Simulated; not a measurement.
# Ag2SnLi, r2SCAN: a self-consistent calculation at fixed positions

Program: an electronic-structure code (development build), plane waves with its own PAW datasets. The cell is strained, with displaced atoms. It was generated, and needn't be a real material.

## Input

Lengths are in Å, energies in eV and positions fractional. Keys for the starting density, mixing and convergence are left out.

```yaml
crystal:
  lattice:
    - [-0.008694, 3.32973, 3.339359]
    - [3.336676, 0.032785, 3.29788]
    - [3.368058, 3.319634, 0.001403]
  atoms:
    - { symbol: Ag, position: [0.257126, 0.238415, 0.260153] }
    - { symbol: Ag, position: [0.73556, 0.761514, 0.743343] }
    - { symbol: Sn, position: [0.515455, 0.478195, 0.510156] }
    - { symbol: Li, position: [0.008832, 0.995833, 0.996915] }
kpoints:
  mp_grid: { grid: [5, 5, 5], shift: [0.0, 0.5, 0.5] }
magnetization:
  spin_polarized: false
scf:
  occupations: { method: fermi_dirac, width: 0.0365 }
  lower_state_search: "off"
hamiltonian:
  pseudopotentials: { kind: paw }
  xc: r2scan
basis:
  ecutwfc: 500
```

## Result

- Free energy: -21452.3739 eV per cell, -5363.0935 eV per atom (its zero depends on the PAW datasets)
- Energy extrapolated to zero smearing: -21452.3711 eV per cell
- Valence electrons: 55
- k-points at the start of the run: 63
- Spin: not polarised

Electrons near each atom are the smooth valence density's integral over a sphere (radii in Å: Ag 1.40, Sn 1.40, Li 1.40). The spheres may overlap, only waves up to 11 Å⁻¹ are summed, and the values aren't ionic charges.

| Atom | Electrons |
|---|---|
| Ag 1 | 18.08 |
| Ag 2 | 18.09 |
| Sn 3 | 12.30 |
| Li 4 | 2.65 |

Long-wave Fourier components of the smooth valence density, as the integral over the cell of the density times exp(-iG·r), in electrons:

| h k l | d, Å | Re | Im |
|---|---|---|---|
| 1 0 0 | 3.865 | -9.69 | 0.78 |
| 1 1 1 | 3.852 | -6.30 | 0.23 |
| 0 0 1 | 3.849 | -9.25 | 0.68 |
| 0 1 0 | 3.801 | -5.43 | -1.27 |
| 0 1 1 | 3.357 | -16.4 | 1.04 |
| 1 1 0 | 3.317 | -16.3 | -0.33 |
| 1 0 1 | 3.308 | -16.2 | -1.82 |
| 1 0 -1 | 2.374 | 28.5 | 0.37 |
| 1 1 2 | 2.364 | 28.3 | -0.52 |
| 2 1 1 | 2.358 | 28.2 | -0.15 |
| 1 -1 0 | 2.348 | 27.8 | -1.13 |
| 1 2 1 | 2.345 | 28.1 | 0.98 |
| 0 1 -1 | 2.327 | 27.7 | 1.48 |
| 0 1 2 | 2.027 | -3.24 | 0.03 |

This state isn't known to be the ground state.
